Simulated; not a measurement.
# NiMn3N, r2SCAN: a self-consistent calculation at fixed positions

Program: an electronic-structure code (development build), plane waves with its own PAW datasets. The cell is strained, with displaced atoms. It was generated, and needn't be a real material.

## Input

Lengths are in Å, energies in eV and positions fractional. Keys for the starting density, mixing and convergence are left out.

```yaml
crystal:
  lattice:
    - [3.888951, 0.024451, -0.046768]
    - [0.024451, 3.895187, 0.023143]
    - [-0.046768, 0.023143, 4.021404]
  atoms:
    - { symbol: Ni, position: [0.982914, 0.001534, 0.986363] }
    - { symbol: Mn, position: [0.032817, 0.480013, 0.477042] }
    - { symbol: Mn, position: [0.477827, 0.05993, 0.511367] }
    - { symbol: Mn, position: [0.502362, 0.523288, 0.991791] }
    - { symbol: "N", position: [0.487688, 0.481565, 0.489583] }
kpoints:
  mp_grid: { grid: [5, 5, 5], shift: [0.0, 0.0, 0.0] }
magnetization:
  spin_polarized: false
scf:
  occupations: { method: fermi_dirac }
  lower_state_search: "off"
hamiltonian:
  pseudopotentials: { kind: paw }
  xc: r2scan
basis:
  ecutwfc: 500
```

## Result

- Free energy: -17938.8516 eV per cell, -3587.7703 eV per atom (its zero depends on the PAW datasets)
- Energy extrapolated to zero smearing: -17938.7196 eV per cell
- Valence electrons: 68
- k-points at the start of the run: 63
- Spin: not polarised

Electrons near each atom are the smooth valence density's integral over a sphere (radii in Å: Ni 1.38, Mn 1.40, N 1.02). The spheres may overlap, only waves up to 11 Å⁻¹ are summed, and the values aren't ionic charges.

| Atom | Electrons |
|---|---|
| Ni 1 | 17.41 |
| Mn 2 | 15.05 |
| Mn 3 | 15.33 |
| Mn 4 | 14.67 |
| N 5 | 5.38 |

Long-wave Fourier components of the smooth valence density, as the integral over the cell of the density times exp(-iG·r), in electrons:

| h k l | d, Å | Re | Im |
|---|---|---|---|
| 0 0 1 | 4.020 | -0.58 | 0.80 |
| 0 1 0 | 3.895 | -1.20 | -4.79 |
| 1 0 0 | 3.888 | -0.81 | -2.63 |
| 1 0 -1 | 2.829 | 6.76 | 6.59 |
| 0 1 1 | 2.814 | 6.93 | 9.59 |
| 0 1 -1 | 2.781 | 6.89 | 3.72 |
| 1 1 0 | 2.769 | 6.36 | 3.50 |
| 1 0 1 | 2.762 | 6.00 | 3.91 |
| 1 -1 0 | 2.734 | 7.91 | 1.02 |
| 1 1 -1 | 2.290 | 33.9 | -5.32 |
| 1 -1 -1 | 2.288 | 32.0 | 2.13 |
| 1 1 1 | 2.272 | 33.6 | -1.55 |
| 1 -1 1 | 2.235 | 32.4 | 5.76 |
| 0 0 2 | 2.010 | 34.6 | 3.91 |

This state isn't known to be the ground state. Spin polarisation was switched off, and a magnetic state may lie much lower.
